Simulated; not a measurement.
# Ni4H, PBE: a self-consistent calculation at fixed positions

Program: an electronic-structure code (development build), plane waves with its own PAW datasets. The cell is a known structure type with other elements put in, then strained and with its atoms displaced. It was generated, and needn't be a real material.

## Input

Lengths are in Å, energies in eV and positions fractional. Keys for the starting density, mixing and convergence are left out.

```yaml
crystal:
  lattice:
    - [0.004016, -0.000976, 3.31919]
    - [2.692305, -2.686471, 1.663621]
    - [2.687071, 2.685253, -1.657144]
  atoms:
    - { symbol: Ni, position: [0.283846, 0.88768, 0.601246] }
    - { symbol: Ni, position: [0.139239, 0.381794, 0.80025] }
    - { symbol: Ni, position: [0.610041, 0.183225, 0.427917] }
    - { symbol: Ni, position: [0.802564, 0.622842, 0.148021] }
    - { symbol: H, position: [0.019856, 0.997457, 0.973684] }
kpoints:
  mp_grid: { grid: [6, 5, 5], shift: [0.0, 0.0, 0.0] }
magnetization:
  spin_polarized: false
scf:
  occupations: { method: fermi_dirac }
  lower_state_search: "off"
hamiltonian:
  pseudopotentials: { kind: paw }
  xc: pbe
basis:
  ecutwfc: 420
```

## Result

- Free energy: -23370.7779 eV per cell, -4674.1556 eV per atom (its zero depends on the PAW datasets)
- Energy extrapolated to zero smearing: -23370.6533 eV per cell
- Valence electrons: 73
- k-points at the start of the run: 76
- Spin: not polarised

Electrons near each atom are the smooth valence density's integral over a sphere (radii in Å: Ni 1.38, H 0.66). The spheres may overlap, only waves up to 11 Å⁻¹ are summed, and the values aren't ionic charges.

| Atom | Electrons |
|---|---|
| Ni 1 | 18.56 |
| Ni 2 | 18.43 |
| Ni 3 | 18.38 |
| Ni 4 | 17.98 |
| H 5 | 0.50 |

Long-wave Fourier components of the smooth valence density, as its integral over the cell times exp(-iG·r), in electrons:

| h k l | d, Å | Re | Im |
|---|---|---|---|
| 0 1 0 | 3.802 | -3.55 | -3.65 |
| 0 0 1 | 3.800 | -11.2 | 4.69 |
| 1 1 0 | 2.828 | -14.5 | -3.21 |
| 1 1 -1 | 2.824 | -24.8 | -4.43 |
| 1 0 0 | 2.823 | 0.40 | -2.18 |
| 1 0 -1 | 2.822 | -13.9 | -0.43 |
| 0 1 1 | 2.690 | -15.1 | 8.55 |
| 0 1 -1 | 2.685 | -25.8 | 4.51 |
| 1 2 0 | 1.950 | 38.1 | 0.58 |
| 1 1 1 | 1.949 | -9.93 | -4.61 |
| 1 2 -1 | 1.948 | -2.79 | 0.18 |
| 1 0 1 | 1.946 | 37.1 | 11.2 |
| 1 1 -2 | 1.946 | 35.7 | 3.21 |
| 1 0 -2 | 1.946 | -10.6 | 7.98 |

This state isn't known to be the ground state.
